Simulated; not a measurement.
# Pt4In2La4, a composed functional: a self-consistent calculation at fixed positions

Program: an electronic-structure code (development build), plane waves with its own PAW datasets. The cell is a known structure type with other elements put in, at an estimated volume, with no exact symmetry. It was generated, and needn't be a real material.

## Input

Lengths are in Å, energies in eV and positions fractional. Keys for the starting density, mixing and convergence are left out.

```yaml
crystal:
  lattice:
    - [4.98057348, 2.96693115, -0.06405232]
    - [5.09310662, -3.15983413, 0.08774519]
    - [1.83730322, 0.16933877, -7.89854309]
  atoms:
    - { symbol: Pt, position: [0.348427, 0.968355, 0.037617] }
    - { symbol: Pt, position: [0.997536, 0.741072, 0.514907] }
    - { symbol: Pt, position: [0.726959, 0.932578, 0.03423] }
    - { symbol: Pt, position: [0.01642, 0.243147, 0.524393] }
    - { symbol: In, position: [0.20818, 0.855652, 0.753195] }
    - { symbol: In, position: [0.848713, 0.146982, 0.220022] }
    - { symbol: La, position: [0.527657, 0.215541, 0.691164] }
    - { symbol: La, position: [0.784618, 0.515678, 0.877541] }
    - { symbol: La, position: [0.501713, 0.744443, 0.347235] }
    - { symbol: La, position: [0.161497, 0.530617, 0.158567] }
kpoints:
  mp_grid: { grid: [4, 4, 3], shift: [0.0, 0.5, 0.0] }
magnetization:
  spin_polarized: false
scf:
  occupations: { method: fermi_dirac, width: 0.0371 }
  lower_state_search: "off"
hamiltonian:
  pseudopotentials: { kind: paw }
  xc:
    exchange: { pbe: { weight: 1.0, kappa: 0.74, mu: 0.1895 } }
    correlation: lyp
basis:
  ecutwfc: 420
```

## Result

- Free energy: -85832.0442 eV per cell, -8583.2044 eV per atom (its zero depends on the PAW datasets)
- Energy extrapolated to zero smearing: -85832.0287 eV per cell
- Valence electrons: 142
- k-points at the start of the run: 24
- Spin: not polarised

Electrons near each atom are the smooth valence density's integral over a sphere (radii in Å: Pt 1.40, In 1.40, La 1.40). The spheres may overlap, only waves up to 11 Å⁻¹ are summed, and the values aren't ionic charges.

| Atom | Electrons |
|---|---|
| Pt 1 | 17.68 |
| Pt 2 | 16.94 |
| Pt 3 | 17.77 |
| Pt 4 | 16.95 |
| In 5 | 11.64 |
| In 6 | 11.71 |
| La 7 | 8.25 |
| La 8 | 8.33 |
| La 9 | 8.35 |
| La 10 | 8.32 |

Long-wave Fourier components of the smooth valence density, as its integral over the cell times exp(-iG·r), in electrons:

| h k l | d, Å | Re | Im |
|---|---|---|---|
| 0 0 1 | 7.895 | 4.86 | -3.45 |
| 0 1 0 | 5.306 | 27.8 | 11.6 |
| 1 0 0 | 5.082 | 18.9 | 2.05 |
| 1 1 0 | 4.904 | -0.93 | -5.03 |
| 1 1 1 | 4.665 | -9.73 | 1.54 |
| 1 0 1 | 4.621 | -20.5 | 6.39 |
| 0 1 1 | 4.573 | 18.4 | 3.44 |
| 0 1 -1 | 4.253 | 19.6 | 9.96 |
| 1 0 -1 | 3.994 | -34.8 | 5.51 |
| 0 0 2 | 3.948 | 23.4 | -19.2 |
| 1 1 -1 | 3.799 | -13.2 | -2.84 |
| 1 1 2 | 3.483 | -12.0 | 1.81 |
| 1 0 2 | 3.390 | 8.11 | -2.29 |
| 0 1 2 | 3.293 | 3.22 | -4.75 |

This state isn't known to be the ground state.
